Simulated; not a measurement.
# AuLi3H6, PBE: a self-consistent calculation at fixed positions

Program: an electronic-structure code (development build), plane waves with its own PAW datasets. The cell is a known structure type with other elements put in, at an estimated volume. It was generated, and needn't be a real material.

## Input

Lengths are in Å, energies in eV and positions fractional. Keys for the starting density, mixing and convergence are left out.

```yaml
crystal:
  lattice:
    - [3.111853, 0.0, 0.0]
    - [-0.07487, 4.718974, 0.0]
    - [-1.331811, -0.108022, 5.787969]
  atoms:
    - { symbol: Au, position: [0.0, 0.0, 0.0] }
    - { symbol: Li, position: [0.388, 0.478, 0.2379] }
    - { symbol: Li, position: [0.612, 0.522, 0.7621] }
    - { symbol: H, position: [0.162, 0.303, 0.885] }
    - { symbol: H, position: [0.838, 0.697, 0.115] }
    - { symbol: H, position: [0.484, 0.741, 0.478] }
    - { symbol: H, position: [0.516, 0.259, 0.522] }
    - { symbol: H, position: [0.13, 0.797, 0.793] }
    - { symbol: H, position: [0.87, 0.203, 0.207] }
    - { symbol: Li, position: [0.0, 0.0, 0.5] }
kpoints:
  mp_grid: { grid: [6, 4, 3], shift: [0.0, 0.0, 0.5] }
magnetization:
  spin_polarized: false
scf:
  occupations: { method: methfessel_paxton, width: 0.0539 }
  lower_state_search: "off"
hamiltonian:
  pseudopotentials: { kind: paw }
  xc: pbe
basis:
  ecutwfc: 420
```

## Result

- Free energy: -13859.2840 eV per cell, -1385.9284 eV per atom (its zero depends on the PAW datasets)
- Energy extrapolated to zero smearing: -13859.2840 eV per cell
- Valence electrons: 34
- k-points at the start of the run: 38
- Spin: not polarised

Electrons near each atom are the smooth valence density's integral over a sphere (radii in Å: Au 1.40, Li 1.40, H 0.66). The spheres may overlap, only waves up to 11 Å⁻¹ are summed, and the values aren't ionic charges.

| Atom | Electrons |
|---|---|
| Au 1 | 18.18 |
| Li 2 | 2.87 |
| Li 3 | 2.87 |
| H 4 | 0.68 |
| H 5 | 0.68 |
| H 6 | 0.64 |
| H 7 | 0.64 |
| H 8 | 0.70 |
| H 9 | 0.70 |
| Li 10 | 2.85 |

Long-wave Fourier components of the smooth valence density, as its integral over the cell times exp(-iG·r), in electrons:

| h k l | d, Å | Re | Im |
|---|---|---|---|
| 0 0 1 | 5.788 | 14.1 | 0.00 |
| 0 1 0 | 4.718 | 13.0 | 0.00 |
| 0 1 -1 | 3.691 | 11.8 | 0.00 |
| 0 1 1 | 3.624 | 10.2 | 0.00 |
| 1 0 0 | 3.032 | 10.8 | 0.00 |
| 1 0 -1 | 2.974 | 12.6 | 0.00 |
| 0 0 2 | 2.894 | 10.1 | 0.00 |
| 1 -1 0 | 2.574 | 14.6 | 0.00 |
| 1 1 0 | 2.528 | 13.8 | 0.00 |
| 1 -1 -1 | 2.527 | 6.30 | 0.00 |
| 1 1 -1 | 2.505 | 5.33 | 0.00 |
| 0 1 -2 | 2.488 | 14.0 | 0.00 |
| 1 0 1 | 2.468 | 8.81 | 0.00 |
| 0 1 2 | 2.447 | 13.9 | 0.00 |

This state isn't known to be the ground state.
